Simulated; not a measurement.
# CdN3O6Cs, a composed functional: a self-consistent calculation at fixed positions

Program: an electronic-structure code (development build), plane waves with its own PAW datasets. The cell is a known structure type with other elements put in, at an estimated volume. It was generated, and needn't be a real material.

## Input

Lengths are in Å, energies in eV and positions fractional. Keys for the starting density, mixing and convergence are left out.

```yaml
crystal:
  lattice:
    - [3.89498, 2.248765, 3.143452]
    - [-3.89498, 2.248765, 3.143452]
    - [0.0, -4.49754, 3.143452]
  atoms:
    - { symbol: Cd, position: [0.0123, 0.0122, 0.0123] }
    - { symbol: "N", position: [0.0294, 0.0757, 0.4633] }
    - { symbol: "N", position: [0.4633, 0.0294, 0.0757] }
    - { symbol: "N", position: [0.0757, 0.4633, 0.0294] }
    - { symbol: O, position: [0.8367, 0.0636, 0.5892] }
    - { symbol: O, position: [0.5892, 0.8367, 0.0636] }
    - { symbol: O, position: [0.0636, 0.5892, 0.8367] }
    - { symbol: O, position: [0.2325, 0.0682, 0.577] }
    - { symbol: O, position: [0.577, 0.2325, 0.0682] }
    - { symbol: O, position: [0.0682, 0.577, 0.2325] }
    - { symbol: Cs, position: [0.5476, 0.5475, 0.5476] }
kpoints:
  mp_grid: { grid: [4, 4, 4], shift: [0.5, 0.5, 0.5] }
magnetization:
  spin_polarized: false
scf:
  occupations: { method: gaussian, width: 0.0656 }
  lower_state_search: "off"
hamiltonian:
  pseudopotentials: { kind: paw }
  xc: { exchange: r2scan, correlation: pbesol }
basis:
  ecutwfc: 500
```

## Result

- Free energy: -18541.5610 eV per cell, -1685.5965 eV per atom (its zero depends on the PAW datasets)
- Energy extrapolated to zero smearing: -18541.5610 eV per cell
- Valence electrons: 80
- k-points at the start of the run: 32
- Spin: not polarised

Electrons near each atom are the smooth valence density's integral over a sphere (radii in Å: Cd 1.40, N 1.02, O 0.95, Cs 1.40). The spheres may overlap, only waves up to 11 Å⁻¹ are summed, and the values aren't ionic charges.

| Atom | Electrons |
|---|---|
| Cd 1 | 18.43 |
| N 2 | 5.87 |
| N 3 | 5.87 |
| N 4 | 5.88 |
| O 5 | 5.94 |
| O 6 | 5.94 |
| O 7 | 5.94 |
| O 8 | 5.92 |
| O 9 | 5.92 |
| O 10 | 5.92 |
| Cs 11 | 6.70 |

Long-wave Fourier components of the smooth valence density, as its integral over the cell times exp(-iG·r), in electrons:

| h k l | d, Å | Re | Im |
|---|---|---|---|
| 0 0 1 | 5.487 | 19.2 | -3.00 |
| 0 1 0 | 5.487 | 19.2 | -2.99 |
| 1 0 0 | 5.487 | 19.2 | -3.00 |
| 0 1 -1 | 3.895 | 8.09 | 2.42 |
| 1 0 -1 | 3.895 | 8.09 | -2.41 |
| 1 -1 0 | 3.895 | 8.09 | 2.40 |
| 0 1 1 | 3.865 | 8.52 | 2.06 |
| 1 0 1 | 3.865 | 8.52 | 2.05 |
| 1 1 0 | 3.865 | 8.52 | 2.06 |
| 1 -1 1 | 3.176 | -4.74 | 3.99 |
| 1 -1 -1 | 3.176 | -4.74 | -4.00 |
| 1 1 -1 | 3.176 | -4.74 | 4.00 |
| 1 1 1 | 3.143 | -1.05 | 11.6 |
| 0 0 2 | 2.743 | 25.0 | -15.7 |

This state isn't known to be the ground state.
